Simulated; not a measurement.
# Fe2Al4O8, PBE +U: a self-consistent calculation at fixed positions

Program: an electronic-structure code (development build), plane waves with its own PAW datasets. The cell is strained, with displaced atoms. It was generated, and needn't be a real material.

## Input

Lengths are in Å, energies in eV and positions fractional. Keys for the starting density, mixing and convergence are left out.

```yaml
crystal:
  lattice:
    - [0.00526, 4.014399, 4.025965]
    - [4.042667, 0.012236, 4.01899]
    - [4.029751, 3.994507, 0.025152]
  atoms:
    - { symbol: Fe, position: [0.138969, 0.123795, 0.11802], spin: 4.0 }
    - { symbol: Fe, position: [0.864926, 0.887863, 0.87743], spin: -4.0 }
    - { symbol: Al, position: [0.494904, 0.510726, 0.506985] }
    - { symbol: Al, position: [0.001756, 0.48982, 0.498944] }
    - { symbol: Al, position: [0.486306, 0.500967, 0.004936] }
    - { symbol: Al, position: [0.507143, 0.993881, 0.508001] }
    - { symbol: O, position: [0.264254, 0.258547, 0.265402] }
    - { symbol: O, position: [0.310758, 0.726518, 0.713765] }
    - { symbol: O, position: [0.262016, 0.252639, 0.721143] }
    - { symbol: O, position: [0.740696, 0.282243, 0.749887] }
    - { symbol: O, position: [0.708819, 0.26019, 0.264201] }
    - { symbol: O, position: [0.735445, 0.730068, 0.734677] }
    - { symbol: O, position: [0.268747, 0.70699, 0.267985] }
    - { symbol: O, position: [0.725907, 0.729402, 0.293378] }
kpoints:
  mp_grid: { grid: [4, 4, 4], shift: [0.0, 0.5, 0.5] }
magnetization:
  spin_polarized: true
scf:
  occupations: { method: fermi_dirac }
  lower_state_search: "off"
hamiltonian:
  pseudopotentials: { kind: paw }
  xc: pbe
  hubbard:
    projectors: all-electron-ortho-atomic
    sites: [{ l: d, u_eff: 2.53, site: 0 }, { l: d, u_eff: 2.53, site: 1 }]
basis:
  ecutwfc: 420
```

## Result

- Free energy: -15661.6820 eV per cell, -1118.6916 eV per atom (its zero depends on the PAW datasets)
- Energy extrapolated to zero smearing: -15661.6820 eV per cell
- Valence electrons: 92
- k-points at the start of the run: 32
- Spin: collinear
- Total spin moment of the cell: about 0.0 μB

Electrons near each atom are the smooth valence density's integral over a sphere (radii in Å: Fe 1.40, Al 1.40, O 0.95). The spheres may overlap, only waves up to 11 Å⁻¹ are summed, and the values aren't ionic charges. The spin moments are the program's own, from other spheres that don't overlap.

| Atom | Electrons | Spin moment, μB |
|---|---|---|
| Fe 1 | 16.22 | 3.06 |
| Fe 2 | 15.99 | -3.08 |
| Al 3 | 4.42 | 0.00 |
| Al 4 | 3.82 | 0.00 |
| Al 5 | 3.98 | 0.00 |
| Al 6 | 4.08 | 0.00 |
| O 7 | 5.92 | 0.05 |
| O 8 | 5.96 | -0.03 |
| O 9 | 5.90 | 0.06 |
| O 10 | 5.93 | -0.06 |
| O 11 | 5.86 | 0.05 |
| O 12 | 5.90 | -0.04 |
| O 13 | 5.90 | 0.05 |
| O 14 | 5.92 | -0.05 |

Long-wave Fourier components of the smooth valence density, as its integral over the cell times exp(-iG·r), in electrons:

| h k l | d, Å | Re | Im |
|---|---|---|---|
| 1 1 1 | 4.651 | -11.3 | 0.88 |
| 1 0 0 | 4.643 | 8.23 | -0.10 |
| 0 1 0 | 4.632 | 11.7 | -0.86 |
| 0 0 1 | 4.612 | 11.1 | 0.35 |
| 0 1 1 | 4.034 | 2.17 | -1.66 |
| 1 1 0 | 4.010 | -0.73 | -1.42 |
| 1 0 1 | 3.998 | -1.02 | 0.64 |
| 1 2 1 | 2.850 | -23.0 | 0.11 |
| 2 1 1 | 2.843 | -23.1 | 1.19 |
| 1 -1 0 | 2.842 | 23.1 | 1.57 |
| 1 0 -1 | 2.837 | 23.4 | 0.00 |
| 1 1 2 | 2.837 | -22.8 | 0.64 |
| 0 1 -1 | 2.820 | 22.8 | -2.72 |
| 1 2 2 | 2.433 | -13.6 | 0.86 |

This state isn't known to be the ground state.
